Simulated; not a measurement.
# O6Pb2TeMg, a composed functional: a self-consistent calculation at fixed positions

Program: an electronic-structure code (development build), plane waves with its own PAW datasets. The cell is strained, with displaced atoms. It was generated, and needn't be a real material.

## Input

Lengths are in Å, energies in eV and positions fractional. Keys for the starting density, mixing and convergence are left out.

```yaml
crystal:
  lattice:
    - [-0.092198, 4.030996, 3.851282]
    - [3.838931, 0.029677, 3.729407]
    - [3.89834, 3.96853, -0.029732]
  atoms:
    - { symbol: O, position: [0.743545, 0.252808, 0.254903] }
    - { symbol: O, position: [0.259941, 0.7436, 0.252695] }
    - { symbol: O, position: [0.266323, 0.743706, 0.733279] }
    - { symbol: O, position: [0.740366, 0.265927, 0.738049] }
    - { symbol: O, position: [0.259081, 0.267188, 0.736153] }
    - { symbol: O, position: [0.733645, 0.737875, 0.267667] }
    - { symbol: Pb, position: [0.259719, 0.242458, 0.24524] }
    - { symbol: Pb, position: [0.756947, 0.74427, 0.756119] }
    - { symbol: Te, position: [0.49122, 0.501845, 0.501503] }
    - { symbol: Mg, position: [0.996526, 0.010073, 0.991027] }
kpoints:
  mp_grid: { grid: [4, 4, 4], shift: [0.5, 0.5, 0.0] }
magnetization:
  spin_polarized: false
scf:
  occupations: { method: fermi_dirac }
  lower_state_search: "off"
hamiltonian:
  pseudopotentials: { kind: paw }
  xc: { exchange: pbe, correlation: lda }
basis:
  ecutwfc: 420
```

## Result

- Free energy: -36431.2291 eV per cell, -3643.1229 eV per atom (its zero depends on the PAW datasets)
- Energy extrapolated to zero smearing: -36431.2291 eV per cell
- Valence electrons: 90
- k-points at the start of the run: 32
- Spin: not polarised

Electrons near each atom are the smooth valence density's integral over a sphere (radii in Å: O 0.95, Pb 1.40, Te 1.40, Mg 1.40). The spheres may overlap, only waves up to 11 Å⁻¹ are summed, and the values aren't ionic charges.

| Atom | Electrons |
|---|---|
| O 1 | 5.81 |
| O 2 | 5.82 |
| O 3 | 5.87 |
| O 4 | 5.82 |
| O 5 | 5.94 |
| O 6 | 5.89 |
| Pb 7 | 11.84 |
| Pb 8 | 11.85 |
| Te 9 | 16.02 |
| Mg 10 | 9.89 |

Long-wave Fourier components of the smooth valence density, as its integral over the cell times exp(-iG·r), in electrons:

| h k l | d, Å | Re | Im |
|---|---|---|---|
| 1 0 0 | 4.611 | -6.20 | -0.43 |
| 0 0 1 | 4.514 | -5.28 | 0.52 |
| 1 1 1 | 4.465 | -5.70 | -0.25 |
| 0 1 0 | 4.418 | -5.53 | -0.34 |
| 1 0 1 | 3.984 | 10.7 | 2.07 |
| 0 1 1 | 3.912 | 10.7 | -1.77 |
| 1 1 0 | 3.802 | 10.7 | -0.25 |
| 1 -1 0 | 2.802 | 20.7 | 0.34 |
| 2 1 1 | 2.783 | 20.6 | -0.15 |
| 1 0 -1 | 2.782 | 20.7 | -0.31 |
| 1 1 2 | 2.781 | 20.6 | -0.41 |
| 0 1 -1 | 2.719 | 20.2 | 0.07 |
| 1 2 1 | 2.675 | 19.9 | -0.14 |
| 2 0 1 | 2.418 | -1.08 | -0.09 |

This state isn't known to be the ground state.
